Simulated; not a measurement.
# Er10Ge6, PBE: a self-consistent calculation at fixed positions

Program: an electronic-structure code (development build), plane waves with its own PAW datasets. The cell is strained, with displaced atoms. It was generated, and needn't be a real material.

## Input

Lengths are in Å, energies in eV and positions fractional. Keys for the starting density, mixing and convergence are left out.

```yaml
crystal:
  lattice:
    - [4.169877, 7.098952, 0.071725]
    - [-4.325517, 7.188811, 0.008344]
    - [0.047517, 0.034657, 6.114389]
  atoms:
    - { symbol: Er, position: [0.329149, 0.322888, 0.99276] }
    - { symbol: Er, position: [0.657972, 0.672675, 0.506247] }
    - { symbol: Er, position: [0.674029, 0.655503, 0.98872] }
    - { symbol: Er, position: [0.307491, 0.331031, 0.506534] }
    - { symbol: Ge, position: [0.614017, 0.377282, 0.261489] }
    - { symbol: Ge, position: [0.596346, 0.018428, 0.758652] }
    - { symbol: Ge, position: [0.992933, 0.604276, 0.280668] }
    - { symbol: Ge, position: [0.421924, 0.584652, 0.739634] }
    - { symbol: Ge, position: [0.3578, 0.028113, 0.265478] }
    - { symbol: Ge, position: [0.994397, 0.391405, 0.717585] }
    - { symbol: Er, position: [0.221312, 0.749688, 0.248206] }
    - { symbol: Er, position: [0.257106, 0.980068, 0.746994] }
    - { symbol: Er, position: [0.002948, 0.223555, 0.229008] }
    - { symbol: Er, position: [0.761389, 0.251907, 0.77225] }
    - { symbol: Er, position: [0.764917, 0.018534, 0.239069] }
    - { symbol: Er, position: [0.006168, 0.771761, 0.747127] }
kpoints:
  mp_grid: { grid: [3, 3, 3], shift: [0.0, 0.5, 0.0] }
magnetization:
  spin_polarized: false
scf:
  occupations: { method: fermi_dirac }
  lower_state_search: "off"
hamiltonian:
  pseudopotentials: { kind: paw }
  xc: pbe
basis:
  ecutwfc: 420
```

## Result

- Free energy: -146639.3805 eV per cell, -9164.9613 eV per atom (its zero depends on the PAW datasets)
- Energy extrapolated to zero smearing: -146636.7912 eV per cell
- Valence electrons: 304
- k-points at the start of the run: 14
- Spin: not polarised

Electrons near each atom are the smooth valence density's integral over a sphere (radii in Å: Er 1.40, Ge 1.40). The spheres may overlap, only waves up to 11 Å⁻¹ are summed, and the values aren't ionic charges.

| Atom | Electrons |
|---|---|
| Er 1 | 20.13 |
| Er 2 | 20.17 |
| Er 3 | 20.11 |
| Er 4 | 20.20 |
| Ge 5 | 13.08 |
| Ge 6 | 13.07 |
| Ge 7 | 13.09 |
| Ge 8 | 13.11 |
| Ge 9 | 13.10 |
| Ge 10 | 13.13 |
| Er 11 | 20.05 |
| Er 12 | 20.04 |
| Er 13 | 20.13 |
| Er 14 | 20.09 |
| Er 15 | 20.07 |
| Er 16 | 20.00 |

Long-wave Fourier components of the smooth valence density, as its integral over the cell times exp(-iG·r), in electrons:

| h k l | d, Å | Re | Im |
|---|---|---|---|
| 0 1 0 | 7.370 | -8.91 | -7.53 |
| 1 0 0 | 7.232 | -4.87 | -2.02 |
| 1 1 0 | 7.142 | -5.93 | -2.83 |
| 0 0 1 | 6.114 | -1.23 | 3.89 |
| 0 1 -1 | 4.723 | 9.71 | -2.36 |
| 1 0 1 | 4.713 | -3.51 | -3.24 |
| 0 1 1 | 4.688 | 0.04 | -10.0 |
| 1 1 1 | 4.671 | 12.3 | -1.78 |
| 1 0 -1 | 4.626 | 0.70 | 16.5 |
| 1 1 -1 | 4.618 | 1.73 | 3.89 |
| 1 -1 0 | 4.247 | 9.71 | -7.40 |
| 1 2 0 | 4.192 | 10.6 | 7.29 |
| 2 1 0 | 4.116 | 14.0 | 14.6 |
| 0 2 0 | 3.685 | -34.8 | -6.92 |

This state isn't known to be the ground state.
